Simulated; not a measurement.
# Tl3Er3Pd3, PBE: a self-consistent calculation at fixed positions

Program: an electronic-structure code (development build), plane waves with its own PAW datasets. The cell is strained, with displaced atoms. It was generated, and needn't be a real material.

## Input

Lengths are in Å, energies in eV and positions fractional. Keys for the starting density, mixing and convergence are left out.

```yaml
crystal:
  lattice:
    - [7.77672, 0.02797, -0.152258]
    - [-3.864137, 6.806855, 0.278275]
    - [-0.072994, 0.111903, 3.619918]
  atoms:
    - { symbol: Tl, position: [0.229837, 0.959906, 0.988926] }
    - { symbol: Tl, position: [0.75494, 0.783164, 0.061596] }
    - { symbol: Tl, position: [0.977771, 0.251168, 0.99377] }
    - { symbol: Er, position: [0.605766, 0.014109, 0.52548] }
    - { symbol: Er, position: [0.419955, 0.406475, 0.51337] }
    - { symbol: Er, position: [0.009332, 0.612074, 0.519139] }
    - { symbol: Pd, position: [0.337421, 0.650863, 0.023337] }
    - { symbol: Pd, position: [0.661193, 0.324645, 0.054809] }
    - { symbol: Pd, position: [0.01458, 0.003615, 0.507559] }
kpoints:
  mp_grid: { grid: [3, 3, 5], shift: [0.5, 0.5, 0.0] }
magnetization:
  spin_polarized: false
scf:
  occupations: { method: fermi_dirac }
  lower_state_search: "off"
hamiltonian:
  pseudopotentials: { kind: paw }
  xc: pbe
basis:
  ecutwfc: 420
```

## Result

- Free energy: -91513.2140 eV per cell, -10168.1349 eV per atom (its zero depends on the PAW datasets)
- Energy extrapolated to zero smearing: -91512.3636 eV per cell
- Valence electrons: 159
- k-points at the start of the run: 23
- Spin: not polarised

Electrons near each atom are the smooth valence density's integral over a sphere (radii in Å: Tl 1.40, Er 1.40, Pd 1.40). The spheres may overlap, only waves up to 11 Å⁻¹ are summed, and the values aren't ionic charges.

| Atom | Electrons |
|---|---|
| Tl 1 | 11.57 |
| Tl 2 | 11.53 |
| Tl 3 | 11.49 |
| Er 4 | 20.09 |
| Er 5 | 20.03 |
| Er 6 | 20.06 |
| Pd 7 | 17.32 |
| Pd 8 | 17.36 |
| Pd 9 | 17.64 |

Long-wave Fourier components of the smooth valence density, as its integral over the cell times exp(-iG·r), in electrons:

| h k l | d, Å | Re | Im |
|---|---|---|---|
| 0 1 0 | 6.811 | 0.69 | 0.99 |
| 1 0 0 | 6.777 | -1.21 | 1.60 |
| 1 -1 0 | 6.724 | -3.23 | -0.90 |
| 1 1 0 | 3.936 | 20.7 | 24.0 |
| 1 -2 0 | 3.905 | 8.20 | 12.3 |
| 2 -1 0 | 3.886 | 4.75 | -19.0 |
| 0 0 1 | 3.613 | -11.7 | -2.14 |
| 0 2 0 | 3.406 | 17.0 | 0.90 |
| 2 0 0 | 3.388 | 20.9 | -5.60 |
| 2 -2 0 | 3.362 | 16.1 | 0.88 |
| 0 1 1 | 3.275 | -6.62 | 4.40 |
| 1 -1 -1 | 3.272 | -7.55 | 7.31 |
| 1 0 -1 | 3.194 | -10.8 | -2.73 |
| 1 0 1 | 3.182 | -1.75 | 2.85 |

This state isn't known to be the ground state.
